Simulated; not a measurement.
# Nb3Ag6, r2SCAN: a self-consistent calculation at fixed positions

Program: an electronic-structure code (development build), plane waves with its own PAW datasets. The cell is a known structure type with other elements put in, at an estimated volume. It was generated, and needn't be a real material.

## Input

Lengths are in Å, energies in eV and positions fractional. Keys for the starting density, mixing and convergence are left out.

```yaml
crystal:
  lattice:
    - [2.56532802, 4.44327829, 0.0]
    - [-2.56532802, 4.44327829, 0.0]
    - [0.0, 0.0, 7.05024107]
  atoms:
    - { symbol: Nb, position: [0.5, 0.5, 0.5] }
    - { symbol: Nb, position: [0.5, 0.0, 0.83333] }
    - { symbol: Nb, position: [0.0, 0.5, 0.16667] }
    - { symbol: Ag, position: [0.15926, 0.15926, 0.5] }
    - { symbol: Ag, position: [0.84074, 0.31852, 0.83333] }
    - { symbol: Ag, position: [0.68148, 0.15926, 0.16667] }
    - { symbol: Ag, position: [0.84074, 0.84074, 0.5] }
    - { symbol: Ag, position: [0.15926, 0.68148, 0.83333] }
    - { symbol: Ag, position: [0.31852, 0.84074, 0.16667] }
kpoints:
  mp_grid: { grid: [4, 4, 3], shift: [0.0, 0.0, 0.5] }
magnetization:
  spin_polarized: false
scf:
  occupations: { method: fermi_dirac }
  lower_state_search: "off"
hamiltonian:
  pseudopotentials: { kind: paw }
  xc: r2scan
basis:
  ecutwfc: 500
```

## Result

- Free energy: -59309.5683 eV per cell, -6589.9520 eV per atom (its zero depends on the PAW datasets)
- Energy extrapolated to zero smearing: -59309.4659 eV per cell
- Valence electrons: 153
- k-points at the start of the run: 8
- Spin: not polarised

Electrons near each atom are the smooth valence density's integral over a sphere (radii in Å: Nb 1.40, Ag 1.40). The spheres may overlap, only waves up to 11 Å⁻¹ are summed, and the values aren't ionic charges.

| Atom | Electrons |
|---|---|
| Nb 1 | 11.11 |
| Nb 2 | 11.11 |
| Nb 3 | 11.11 |
| Ag 4 | 18.27 |
| Ag 5 | 18.27 |
| Ag 6 | 18.27 |
| Ag 7 | 18.27 |
| Ag 8 | 18.27 |
| Ag 9 | 18.27 |

Long-wave Fourier components of the smooth valence density, as its integral over the cell times exp(-iG·r), in electrons:

| h k l | d, Å | Re | Im |
|---|---|---|---|
| 0 1 0 | 4.443 | 11.2 | 0.00 |
| 1 0 0 | 4.443 | 11.2 | 0.00 |
| 1 1 0 | 4.443 | 11.2 | 0.00 |
| 0 1 1 | 3.759 | -5.52 | -9.57 |
| 0 1 -1 | 3.759 | -5.52 | 9.57 |
| 1 0 1 | 3.759 | -5.52 | 9.57 |
| 1 0 -1 | 3.759 | -5.52 | -9.57 |
| 1 1 1 | 3.759 | 11.0 | 0.00 |
| 1 1 -1 | 3.759 | 11.0 | 0.00 |
| 0 1 2 | 2.762 | 5.33 | -9.24 |
| 0 1 -2 | 2.762 | 5.33 | 9.24 |
| 1 0 2 | 2.762 | 5.33 | 9.24 |
| 1 0 -2 | 2.762 | 5.33 | -9.24 |
| 1 1 2 | 2.762 | -10.7 | 0.00 |

This state isn't known to be the ground state.
